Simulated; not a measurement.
# BrI2NLi6, r2SCAN: a self-consistent calculation at fixed positions

Program: an electronic-structure code (development build), plane waves with its own PAW datasets. The cell is disordered. It was generated, and needn't be a real material.

## Input

Lengths are in Å, energies in eV and positions fractional. Keys for the starting density, mixing and convergence are left out.

```yaml
crystal:
  lattice:
    - [5.849194, -1.178309, -0.056495]
    - [0.422486, 5.832773, -0.970079]
    - [0.408817, -0.236009, 5.824233]
  atoms:
    - { symbol: Br, position: [0.299421, 0.615031, 0.451632] }
    - { symbol: I, position: [0.463007, 0.467429, 0.832452] }
    - { symbol: I, position: [0.098666, 0.98737, 0.731481] }
    - { symbol: "N", position: [0.082732, 0.855297, 0.300251] }
    - { symbol: Li, position: [0.483906, 0.20972, 0.196957] }
    - { symbol: Li, position: [0.606913, 0.022296, 0.636247] }
    - { symbol: Li, position: [0.972805, 0.45612, 0.788073] }
    - { symbol: Li, position: [0.755485, 0.847609, 0.075338] }
    - { symbol: Li, position: [0.757341, 0.595316, 0.436589] }
    - { symbol: Li, position: [0.027505, 0.27045, 0.183136] }
kpoints:
  mp_grid: { grid: [3, 3, 3], shift: [0.5, 0.0, 0.5] }
magnetization:
  spin_polarized: false
scf:
  occupations: { method: fermi_dirac, width: 0.0221 }
  lower_state_search: "off"
hamiltonian:
  pseudopotentials: { kind: paw }
  xc: r2scan
basis:
  ecutwfc: 500
```

## Result

- Free energy: -19463.8910 eV per cell, -1946.3891 eV per atom (its zero depends on the PAW datasets)
- Energy extrapolated to zero smearing: -19463.8867 eV per cell
- Valence electrons: 64
- k-points at the start of the run: 14
- Spin: not polarised

Electrons near each atom are the smooth valence density's integral over a sphere (radii in Å: Br 1.40, I 1.40, N 1.02, Li 1.40). The spheres may overlap, only waves up to 11 Å⁻¹ are summed, and the values aren't ionic charges.

| Atom | Electrons |
|---|---|
| Br 1 | 6.22 |
| I 2 | 15.18 |
| I 3 | 15.15 |
| N 4 | 4.40 |
| Li 5 | 2.47 |
| Li 6 | 2.43 |
| Li 7 | 2.45 |
| Li 8 | 2.55 |
| Li 9 | 2.53 |
| Li 10 | 2.53 |

Long-wave Fourier components of the smooth valence density, as its integral over the cell times exp(-iG·r), in electrons:

| h k l | d, Å | Re | Im |
|---|---|---|---|
| 1 0 0 | 5.916 | 0.79 | -13.2 |
| 0 1 0 | 5.774 | -1.20 | 2.98 |
| 0 0 1 | 5.722 | -0.40 | 18.2 |
| 0 1 -1 | 4.520 | -7.97 | -6.25 |
| 1 -1 0 | 4.385 | 20.5 | -7.37 |
| 1 0 1 | 4.207 | 1.32 | 0.19 |
| 1 0 -1 | 4.026 | -11.8 | 5.58 |
| 1 1 0 | 3.918 | 21.8 | 2.79 |
| 1 -1 1 | 3.825 | 11.0 | 16.3 |
| 0 1 1 | 3.724 | -0.96 | -5.97 |
| 1 1 -1 | 3.397 | -3.50 | -11.7 |
| 1 -1 -1 | 3.215 | 3.47 | -12.5 |
| 1 1 1 | 3.091 | 2.99 | 14.8 |
| 2 0 0 | 2.958 | 13.5 | -7.20 |

This state isn't known to be the ground state.
